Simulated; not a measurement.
# S8PbMo6, a composed functional: a self-consistent calculation at fixed positions

Program: an electronic-structure code (development build), plane waves with its own PAW datasets. The cell is strained, with displaced atoms. It was generated, and needn't be a real material.

## Input

Lengths are in Å, energies in eV and positions fractional. Keys for the starting density, mixing and convergence are left out.

```yaml
crystal:
  lattice:
    - [4.929369, 3.042579, 3.973574]
    - [-4.613813, 2.630135, 3.880206]
    - [-0.19941, -5.47016, 3.785868]
  atoms:
    - { symbol: S, position: [0.249303, 0.237316, 0.250474] }
    - { symbol: S, position: [0.753129, 0.762393, 0.758685] }
    - { symbol: S, position: [0.377119, 0.126961, 0.751046] }
    - { symbol: S, position: [0.745713, 0.382955, 0.11559] }
    - { symbol: S, position: [0.122754, 0.742182, 0.391209] }
    - { symbol: S, position: [0.613396, 0.878509, 0.254198] }
    - { symbol: S, position: [0.24887, 0.620556, 0.875469] }
    - { symbol: S, position: [0.882, 0.257494, 0.610612] }
    - { symbol: Pb, position: [0.994106, 0.997365, 0.000645] }
    - { symbol: Mo, position: [0.227864, 0.419253, 0.563189] }
    - { symbol: Mo, position: [0.566321, 0.225597, 0.410954] }
    - { symbol: Mo, position: [0.423752, 0.557264, 0.227303] }
    - { symbol: Mo, position: [0.770842, 0.587768, 0.43259] }
    - { symbol: Mo, position: [0.443883, 0.770743, 0.583833] }
    - { symbol: Mo, position: [0.586937, 0.442571, 0.777424] }
kpoints:
  mp_grid: { grid: [3, 3, 3], shift: [0.5, 0.0, 0.5] }
magnetization:
  spin_polarized: false
scf:
  occupations: { method: fermi_dirac, width: 0.1057 }
  lower_state_search: "off"
hamiltonian:
  pseudopotentials: { kind: paw }
  xc: { exchange: { slater: 0.28, rpbe: 0.72 }, correlation: pbe }
total_charge: 1
basis:
  ecutwfc: 420
```

## Result

- Free energy: -48448.2153 eV per cell, -3229.8810 eV per atom (its zero depends on the PAW datasets)
- Energy extrapolated to zero smearing: -48448.0514 eV per cell
- Valence electrons: 145
- k-points at the start of the run: 14
- Spin: not polarised

Electrons near each atom are the smooth valence density's integral over a sphere (radii in Å: S 1.32, Pb 1.40, Mo 1.40). The spheres may overlap, only waves up to 11 Å⁻¹ are summed, and the values aren't ionic charges.

| Atom | Electrons |
|---|---|
| S 1 | 5.42 |
| S 2 | 5.44 |
| S 3 | 5.29 |
| S 4 | 5.33 |
| S 5 | 5.30 |
| S 6 | 5.37 |
| S 7 | 5.28 |
| S 8 | 5.28 |
| Pb 9 | 11.74 |
| Mo 10 | 12.67 |
| Mo 11 | 12.64 |
| Mo 12 | 12.65 |
| Mo 13 | 12.65 |
| Mo 14 | 12.67 |
| Mo 15 | 12.64 |

Long-wave Fourier components of the smooth valence density, as its integral over the cell times exp(-iG·r), in electrons:

| h k l | d, Å | Re | Im |
|---|---|---|---|
| 1 0 0 | 7.013 | -29.1 | 1.57 |
| 0 0 1 | 6.643 | -27.8 | -0.49 |
| 0 1 0 | 6.574 | -28.3 | 0.65 |
| 1 0 -1 | 4.963 | 15.9 | -0.27 |
| 1 1 0 | 4.835 | 18.0 | -0.14 |
| 1 -1 0 | 4.758 | 18.1 | 0.27 |
| 0 1 1 | 4.741 | 17.1 | -0.64 |
| 1 0 1 | 4.694 | 18.6 | 1.57 |
| 0 1 -1 | 4.607 | 17.5 | -0.21 |
| 1 -1 -1 | 3.980 | 14.4 | -1.07 |
| 1 1 -1 | 3.942 | 13.3 | 0.46 |
| 1 1 1 | 3.878 | 23.8 | 0.18 |
| 1 -1 1 | 3.765 | 11.4 | -1.37 |
| 2 0 0 | 3.506 | 1.32 | -1.07 |

This state isn't known to be the ground state.
